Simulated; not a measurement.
# Ni2Pt8Li6, r2SCAN: a self-consistent calculation at fixed positions

Program: an electronic-structure code (development build), plane waves with its own PAW datasets. The cell is a known structure type with other elements put in, at an estimated volume. It was generated, and needn't be a real material.

## Input

Lengths are in Å, energies in eV and positions fractional. Keys for the starting density, mixing and convergence are left out.

```yaml
crystal:
  lattice:
    - [5.637035, 0.0, 0.0]
    - [0.0, 6.463431, 0.0]
    - [-1.93171, 0.0, 5.2961]
  atoms:
    - { symbol: Ni, position: [0.25, 0.8645, 0.0] }
    - { symbol: Ni, position: [0.75, 0.1355, 0.0] }
    - { symbol: Pt, position: [0.012, 0.6292, 0.749] }
    - { symbol: Pt, position: [0.488, 0.6292, 0.251] }
    - { symbol: Pt, position: [0.988, 0.3708, 0.251] }
    - { symbol: Pt, position: [0.512, 0.3708, 0.749] }
    - { symbol: Pt, position: [0.498, 0.1156, 0.227] }
    - { symbol: Pt, position: [0.002, 0.1156, 0.773] }
    - { symbol: Pt, position: [0.502, 0.8844, 0.773] }
    - { symbol: Pt, position: [0.998, 0.8844, 0.227] }
    - { symbol: Li, position: [0.75, 0.579, 0.0] }
    - { symbol: Li, position: [0.25, 0.421, 0.0] }
    - { symbol: Li, position: [0.75, 0.816, 0.5] }
    - { symbol: Li, position: [0.25, 0.184, 0.5] }
    - { symbol: Li, position: [0.75, 0.454, 0.5] }
    - { symbol: Li, position: [0.25, 0.546, 0.5] }
kpoints:
  mp_grid: { grid: [4, 3, 4], shift: [0.0, 0.0, 0.0] }
magnetization:
  spin_polarized: false
scf:
  occupations: { method: fermi_dirac }
  lower_state_search: "off"
hamiltonian:
  pseudopotentials: { kind: paw }
  xc: r2scan
basis:
  ecutwfc: 500
```

## Result

- Free energy: -113203.7520 eV per cell, -7075.2345 eV per atom (its zero depends on the PAW datasets)
- Energy extrapolated to zero smearing: -113203.6026 eV per cell
- Valence electrons: 198
- k-points at the start of the run: 20
- Spin: not polarised

Electrons near each atom are the smooth valence density's integral over a sphere (radii in Å: Ni 1.38, Pt 1.40, Li 1.40). The spheres may overlap, only waves up to 11 Å⁻¹ are summed, and the values aren't ionic charges.

| Atom | Electrons |
|---|---|
| Ni 1 | 19.41 |
| Ni 2 | 19.41 |
| Pt 3 | 17.35 |
| Pt 4 | 17.35 |
| Pt 5 | 17.35 |
| Pt 6 | 17.35 |
| Pt 7 | 17.15 |
| Pt 8 | 17.15 |
| Pt 9 | 17.15 |
| Pt 10 | 17.15 |
| Li 11 | 4.77 |
| Li 12 | 4.77 |
| Li 13 | 4.80 |
| Li 14 | 4.80 |
| Li 15 | 5.23 |
| Li 16 | 5.23 |

Long-wave Fourier components of the smooth valence density, as its integral over the cell times exp(-iG·r), in electrons:

| h k l | d, Å | Re | Im |
|---|---|---|---|
| 0 1 0 | 6.463 | 18.3 | 0.00 |
| 0 0 1 | 5.296 | 35.9 | 0.00 |
| 0 1 1 | 4.096 | 24.8 | 0.00 |
| 0 1 -1 | 4.096 | 24.8 | 0.00 |
| 1 1 0 | 4.096 | 20.5 | 0.00 |
| 1 -1 0 | 4.096 | -20.5 | 0.00 |
| 1 1 -1 | 3.758 | 26.6 | 0.00 |
| 1 -1 -1 | 3.758 | -26.6 | 0.00 |
| 0 2 0 | 3.232 | 2.27 | 0.00 |
| 1 1 1 | 2.891 | 17.7 | 0.00 |
| 1 -1 1 | 2.891 | -17.7 | 0.00 |
| 2 0 -1 | 2.780 | -24.1 | 0.00 |
| 0 2 1 | 2.759 | -1.28 | 0.00 |
| 0 2 -1 | 2.759 | -1.28 | 0.00 |

This state isn't known to be the ground state.
